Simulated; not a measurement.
# Ge4Ca2Sc4, PBEsol: a self-consistent calculation at fixed positions

Program: an electronic-structure code (development build), plane waves with its own PAW datasets. The cell is a known structure type with other elements put in, at an estimated volume. It was generated, and needn't be a real material.

## Input

Lengths are in Å, energies in eV and positions fractional. Keys for the starting density, mixing and convergence are left out.

```yaml
crystal:
  lattice:
    - [4.462718, 0.0, 0.0]
    - [0.0, 4.462718, 0.0]
    - [0.0, 0.0, 11.012479]
  atoms:
    - { symbol: Ge, position: [0.25, 0.25, 0.368] }
    - { symbol: Ge, position: [0.75, 0.75, 0.632] }
    - { symbol: Ca, position: [0.25, 0.25, 0.749] }
    - { symbol: Ca, position: [0.75, 0.75, 0.251] }
    - { symbol: Sc, position: [0.25, 0.25, 0.108] }
    - { symbol: Sc, position: [0.75, 0.75, 0.892] }
    - { symbol: Ge, position: [0.75, 0.25, 0.0] }
    - { symbol: Ge, position: [0.25, 0.75, 0.0] }
    - { symbol: Sc, position: [0.75, 0.25, 0.5] }
    - { symbol: Sc, position: [0.25, 0.75, 0.5] }
kpoints:
  mp_grid: { grid: [4, 4, 2], shift: [0.5, 0.5, 0.5] }
magnetization:
  spin_polarized: false
scf:
  occupations: { method: cold, width: 0.2629 }
  lower_state_search: "off"
hamiltonian:
  pseudopotentials: { kind: paw }
  xc: pbesol
basis:
  ecutwfc: 420
```

## Result

- Free energy: -29052.0602 eV per cell, -2905.2060 eV per atom (its zero depends on the PAW datasets)
- Energy extrapolated to zero smearing: -29052.0459 eV per cell
- Valence electrons: 120
- k-points at the start of the run: 3
- Spin: not polarised

Electrons near each atom are the smooth valence density's integral over a sphere (radii in Å: Ge 1.40, Ca 1.40, Sc 1.40). The spheres may overlap, only waves up to 11 Å⁻¹ are summed, and the values aren't ionic charges.

| Atom | Electrons |
|---|---|
| Ge 1 | 13.16 |
| Ge 2 | 13.16 |
| Ca 3 | 8.34 |
| Ca 4 | 8.34 |
| Sc 5 | 9.87 |
| Sc 6 | 9.87 |
| Ge 7 | 13.24 |
| Ge 8 | 13.24 |
| Sc 9 | 9.73 |
| Sc 10 | 9.73 |

Long-wave Fourier components of the smooth valence density, as its integral over the cell times exp(-iG·r), in electrons:

| h k l | d, Å | Re | Im |
|---|---|---|---|
| 0 0 1 | 11.012 | 4.00 | 0.00 |
| 0 0 2 | 5.506 | 28.6 | 0.00 |
| 0 1 1 | 4.136 | -12.8 | 0.00 |
| 0 1 -1 | 4.136 | 12.8 | 0.00 |
| 1 0 1 | 4.136 | -12.8 | 0.00 |
| 1 0 -1 | 4.136 | 12.8 | 0.00 |
| 0 0 3 | 3.671 | 17.8 | 0.00 |
| 0 1 2 | 3.467 | 6.96 | 0.00 |
| 0 1 -2 | 3.467 | -6.96 | 0.00 |
| 1 0 2 | 3.467 | 6.96 | 0.00 |
| 1 0 -2 | 3.467 | -6.96 | 0.00 |
| 1 1 0 | 3.156 | -11.6 | 0.00 |
| 1 -1 0 | 3.156 | 11.6 | 0.00 |
| 1 1 1 | 3.034 | 10.2 | 0.00 |

This state isn't known to be the ground state.
